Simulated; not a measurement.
# CrF6Cs2, PBE +U: a self-consistent calculation at fixed positions

Program: an electronic-structure code (development build), plane waves with its own PAW datasets. The cell is a known structure type with other elements put in, at an estimated volume. It was generated, and needn't be a real material.

## Input

Lengths are in Å, energies in eV and positions fractional. Keys for the starting density, mixing and convergence are left out.

```yaml
crystal:
  lattice:
    - [3.15367676, 5.46232364, 0.0]
    - [-3.15367676, 5.46232364, 0.0]
    - [0.0, 0.0, 4.95528215]
  atoms:
    - { symbol: Cr, position: [0.0, 0.0, 0.0] }
    - { symbol: F, position: [0.136, 0.728, 0.2] }
    - { symbol: F, position: [0.136, 0.136, 0.2] }
    - { symbol: F, position: [0.728, 0.136, 0.2] }
    - { symbol: F, position: [0.864, 0.272, 0.8] }
    - { symbol: F, position: [0.272, 0.864, 0.8] }
    - { symbol: F, position: [0.864, 0.864, 0.8] }
    - { symbol: Cs, position: [0.33333, 0.33334, 0.69] }
    - { symbol: Cs, position: [0.66667, 0.66666, 0.31] }
kpoints:
  mp_grid: { grid: [4, 4, 4], shift: [0.0, 0.0, 0.0] }
magnetization:
  spin_polarized: true
scf:
  occupations: { method: fermi_dirac }
hamiltonian:
  pseudopotentials: { kind: paw }
  xc: pbe
  hubbard:
    projectors: all-electron-ortho-atomic
    sites:
      - { species: Cr, l: d, u_eff: 3.75 }
      - { species: F, l: p, u_eff: 0.0 }
    v: [{ species: [Cr, F], l: [d, p], v: 1.28, r_cut: 2.143 }]
basis:
  ecutwfc: 420
```

## Result

- Free energy: -19576.0731 eV per cell, -2175.1192 eV per atom (its zero depends on the PAW datasets)
- Energy extrapolated to zero smearing: -19576.0730 eV per cell
- Valence electrons: 74
- k-points at the start of the run: 13
- Spin: collinear
- Total spin moment of the cell: about 2.0 μB

Electrons near each atom are the smooth valence density's integral over a sphere (radii in Å: Cr 1.40, F 0.96, Cs 1.40). The spheres may overlap, only waves up to 11 Å⁻¹ are summed, and the values aren't ionic charges. The spin moments are the program's own, from other spheres that don't overlap.

| Atom | Electrons | Spin moment, μB |
|---|---|---|
| Cr 1 | 15.94 | 1.53 |
| F 2 | 6.74 | 0.02 |
| F 3 | 6.74 | 0.02 |
| F 4 | 6.74 | 0.02 |
| F 5 | 6.74 | 0.02 |
| F 6 | 6.74 | 0.02 |
| F 7 | 6.74 | 0.02 |
| Cs 8 | 6.69 | 0.00 |
| Cs 9 | 6.69 | 0.00 |

Long-wave Fourier components of the smooth valence density, as the integral over the cell of the density times exp(-iG·r), in electrons:

| h k l | d, Å | Re | Im |
|---|---|---|---|
| 1 1 0 | 5.462 | 21.2 | 0.00 |
| 0 1 0 | 5.462 | 21.2 | 0.00 |
| 1 0 0 | 5.462 | 21.2 | 0.00 |
| 0 0 1 | 4.955 | 19.3 | 0.00 |
| 1 1 1 | 3.670 | 15.2 | 0.00 |
| 1 1 -1 | 3.670 | 16.9 | 0.00 |
| 0 1 1 | 3.670 | 16.9 | 0.00 |
| 0 1 -1 | 3.670 | 15.2 | 0.00 |
| 1 0 1 | 3.670 | 16.9 | 0.00 |
| 1 0 -1 | 3.670 | 15.2 | 0.00 |
| 1 2 0 | 3.154 | 8.31 | 0.00 |
| 2 1 0 | 3.154 | 8.31 | 0.00 |
| 1 -1 0 | 3.154 | 8.31 | 0.00 |
| 2 2 0 | 2.731 | -6.81 | 0.00 |

This state isn't known to be the ground state.
